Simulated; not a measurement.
# S4Sb4I4, r2SCAN: a self-consistent calculation at fixed positions

Program: an electronic-structure code (development build), plane waves with its own PAW datasets. The cell is a crystal's, with a point defect. It was generated, and needn't be a real material.

## Input

Lengths are in Å, energies in eV and positions fractional. Keys for the starting density, mixing and convergence are left out.

```yaml
crystal:
  lattice:
    - [8.458797, -0.208737, 0.114867]
    - [-0.248321, 9.422198, 0.09095]
    - [0.056284, 0.037461, 4.148937]
  atoms:
    - { symbol: S, position: [0.832269, 0.057115, 0.24406] }
    - { symbol: S, position: [0.160923, 0.942398, 0.737993] }
    - { symbol: S, position: [0.335224, 0.432079, 0.265168] }
    - { symbol: S, position: [0.664984, 0.562122, 0.734955] }
    - { symbol: Sb, position: [0.11603, 0.132527, 0.227931] }
    - { symbol: Sb, position: [0.894199, 0.866388, 0.765111] }
    - { symbol: I, position: [0.615232, 0.374054, 0.256151] }
    - { symbol: Sb, position: [0.382032, 0.62944, 0.772001] }
    - { symbol: Sb, position: [0.519656, 0.82212, 0.24759] }
    - { symbol: I, position: [0.490724, 0.177611, 0.726761] }
    - { symbol: I, position: [0.012267, 0.670978, 0.256162] }
    - { symbol: I, position: [0.982449, 0.323192, 0.762214] }
kpoints:
  mp_grid: { grid: [2, 2, 4], shift: [0.5, 0.5, 0.0] }
magnetization:
  spin_polarized: false
scf:
  occupations: { method: fermi_dirac, width: 0.016 }
  lower_state_search: "off"
hamiltonian:
  pseudopotentials: { kind: paw }
  xc: r2scan
basis:
  ecutwfc: 500
```

## Result

- Free energy: -59729.5103 eV per cell, -4977.4592 eV per atom (its zero depends on the PAW datasets)
- Energy extrapolated to zero smearing: -59729.5102 eV per cell
- Valence electrons: 152
- k-points at the start of the run: 8
- Spin: not polarised

Electrons near each atom are the smooth valence density's integral over a sphere (radii in Å: S 1.32, Sb 1.40, I 1.40). The spheres may overlap, only waves up to 11 Å⁻¹ are summed, and the values aren't ionic charges.

| Atom | Electrons |
|---|---|
| S 1 | 5.28 |
| S 2 | 5.37 |
| S 3 | 5.23 |
| S 4 | 5.20 |
| Sb 5 | 12.92 |
| Sb 6 | 13.00 |
| I 7 | 15.02 |
| Sb 8 | 12.99 |
| Sb 9 | 12.95 |
| I 10 | 15.11 |
| I 11 | 15.11 |
| I 12 | 15.11 |

Long-wave Fourier components of the smooth valence density, as the integral over the cell of the density times exp(-iG·r), in electrons:

| h k l | d, Å | Re | Im |
|---|---|---|---|
| 0 1 0 | 9.412 | -3.34 | -3.20 |
| 1 0 0 | 8.448 | 1.12 | 1.82 |
| 1 -1 0 | 6.454 | 10.4 | -4.08 |
| 1 1 0 | 6.132 | 11.9 | 1.94 |
| 0 2 0 | 4.706 | -21.9 | -0.18 |
| 2 0 0 | 4.224 | 47.2 | -2.22 |
| 1 -2 0 | 4.204 | 23.1 | -0.10 |
| 0 0 1 | 4.147 | 1.51 | -0.05 |
| 1 2 0 | 4.024 | -24.2 | -0.14 |
| 2 -1 0 | 3.930 | 18.6 | 0.94 |
| 0 1 1 | 3.823 | 5.53 | 3.55 |
| 2 1 0 | 3.782 | -19.2 | -0.95 |
| 0 1 -1 | 3.768 | -4.42 | -0.79 |
| 1 0 1 | 3.764 | 4.81 | -0.67 |

This state isn't known to be the ground state.
